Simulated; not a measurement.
# YPd2Si2, LDA: a self-consistent calculation at fixed positions

Program: an electronic-structure code (development build), plane waves with its own PAW datasets. The cell is strained, with displaced atoms. It was generated, and needn't be a real material.

## Input

Lengths are in Å, energies in eV and positions fractional. Keys for the starting density, mixing and convergence are left out.

```yaml
crystal:
  lattice:
    - [-0.009147, 4.23683, -0.004085]
    - [4.255287, -0.009147, 0.001899]
    - [2.120804, 2.118714, -4.967021]
  atoms:
    - { symbol: "Y", position: [0.995485, 0.019627, 0.986201] }
    - { symbol: Pd, position: [0.663983, 0.178022, 0.535804] }
    - { symbol: Pd, position: [0.228123, 0.714107, 0.514413] }
    - { symbol: Si, position: [0.384037, 0.370094, 0.257851] }
    - { symbol: Si, position: [0.636869, 0.670507, 0.755032] }
kpoints:
  mp_grid: { grid: [5, 5, 4], shift: [0.5, 0.5, 0.0] }
magnetization:
  spin_polarized: true
  magnetic_field: -4.07
scf:
  occupations: { method: fermi_dirac, width: 0.014 }
hamiltonian:
  pseudopotentials: { kind: paw }
  xc: lda
basis:
  ecutwfc: 420
```

## Result

- Free energy: -18655.6080 eV per cell, -3731.1216 eV per atom (its zero depends on the PAW datasets)
- Energy extrapolated to zero smearing: -18655.6066 eV per cell
- Valence electrons: 55
- k-points at the start of the run: 51
- Spin: collinear, with every site's spin moment under 0.01 μB

Electrons near each atom are the smooth valence density's integral over a sphere (radii in Å: Y 1.40, Pd 1.40, Si 1.40). The spheres may overlap, only waves up to 11 Å⁻¹ are summed, and the values aren't ionic charges.

| Atom | Electrons |
|---|---|
| Y 1 | 8.80 |
| Pd 2 | 17.76 |
| Pd 3 | 17.56 |
| Si 4 | 3.61 |
| Si 5 | 4.08 |

Long-wave Fourier components of the smooth valence density, as its integral over the cell times exp(-iG·r), in electrons:

| h k l | d, Å | Re | Im |
|---|---|---|---|
| 0 0 1 | 4.966 | -22.0 | 5.49 |
| 0 1 0 | 3.913 | 7.48 | 0.50 |
| 0 1 1 | 3.910 | 2.48 | 0.03 |
| 1 0 1 | 3.900 | 7.66 | 1.74 |
| 1 0 0 | 3.894 | -1.13 | -1.49 |
| 1 -1 0 | 3.009 | -16.0 | 0.94 |
| 1 1 1 | 2.996 | -12.3 | -11.9 |
| 0 1 -1 | 2.614 | 2.06 | -2.84 |
| 0 1 2 | 2.612 | 4.66 | 0.01 |
| 1 0 2 | 2.611 | 3.81 | 0.72 |
| 1 0 -1 | 2.606 | 10.0 | 2.30 |
| 1 -1 1 | 2.576 | 23.9 | -2.20 |
| 1 -1 -1 | 2.571 | 24.2 | 3.41 |
| 1 1 2 | 2.566 | 22.9 | 7.41 |

This state isn't known to be the ground state.
